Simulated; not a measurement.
# Rh3Tb, PBE +U: a self-consistent calculation at fixed positions

Program: an electronic-structure code (development build), plane waves with its own PAW datasets. The cell is a known structure type with other elements put in, then strained and with its atoms displaced. It was generated, and needn't be a real material.

## Input

Lengths are in Å, energies in eV and positions fractional. Keys for the starting density, mixing and convergence are left out.

```yaml
crystal:
  lattice:
    - [4.084506, 0.004, 0.000607]
    - [0.004, 4.099843, -0.017205]
    - [0.000607, -0.017205, 4.094468]
  atoms:
    - { symbol: Rh, position: [0.001227, 0.500595, 0.487903], spin: 1.0 }
    - { symbol: Rh, position: [0.478653, 0.994393, 0.494184], spin: -1.0 }
    - { symbol: Rh, position: [0.518682, 0.4732, 0.993795], spin: 1.0 }
    - { symbol: Tb, position: [0.018187, 0.054462, 0.014425], spin: -6.0 }
kpoints:
  mp_grid: { grid: [5, 5, 5], shift: [0.5, 0.5, 0.5] }
magnetization:
  spin_polarized: true
scf:
  occupations: { method: fermi_dirac }
hamiltonian:
  pseudopotentials: { kind: paw }
  xc: pbe
  hubbard:
    projectors: all-electron-ortho-atomic
    sites: [{ species: Tb, l: f, u_eff: 3.25 }]
basis:
  ecutwfc: 420
```

## Result

- Free energy: -29153.4563 eV per cell, -7288.3641 eV per atom (its zero depends on the PAW datasets)
- Energy extrapolated to zero smearing: -29153.3902 eV per cell
- Valence electrons: 70
- k-points at the start of the run: 63
- Spin: collinear
- Total spin moment of the cell: about -6.0 μB

Electrons near each atom are the smooth valence density's integral over a sphere (radii in Å: Rh 1.40, Tb 1.40). The spheres may overlap, only waves up to 11 Å⁻¹ are summed, and the values aren't ionic charges. The spin moments are the program's own, from other spheres that don't overlap.

| Atom | Electrons | Spin moment, μB |
|---|---|---|
| Rh 1 | 16.22 | 0.03 |
| Rh 2 | 16.20 | 0.03 |
| Rh 3 | 16.25 | 0.02 |
| Tb 4 | 17.09 | -5.96 |

Eigenvalues of the Hubbard occupation matrices (spin up; spin down):

- Tb 4 4f: 0.01 0.01 0.02 0.02 0.02 0.02 0.99; 1.00 1.00 1.00 1.00 1.00 1.00 1.00

Long-wave Fourier components of the smooth valence density, as its integral over the cell times exp(-iG·r), in electrons:

| h k l | d, Å | Re | Im |
|---|---|---|---|
| 0 1 0 | 4.100 | 0.33 | -6.47 |
| 0 0 1 | 4.094 | 0.95 | -2.26 |
| 1 0 0 | 4.085 | 1.09 | -1.94 |
| 0 1 -1 | 2.909 | 0.52 | -4.98 |
| 1 1 0 | 2.896 | -0.20 | -6.06 |
| 1 0 1 | 2.892 | 0.48 | -0.41 |
| 1 0 -1 | 2.891 | 0.92 | 3.24 |
| 1 -1 0 | 2.891 | 0.16 | -1.39 |
| 0 1 1 | 2.885 | 0.00 | -6.83 |
| 1 1 -1 | 2.371 | 33.8 | -2.82 |
| 1 -1 1 | 2.368 | 34.0 | 0.95 |
| 1 1 1 | 2.358 | 32.7 | -1.76 |
| 1 -1 -1 | 2.355 | 33.2 | 0.05 |
| 0 2 0 | 2.050 | 26.4 | -2.19 |

This state isn't known to be the ground state. An open f shell has many self-consistent states, and a run often ends in a higher one.
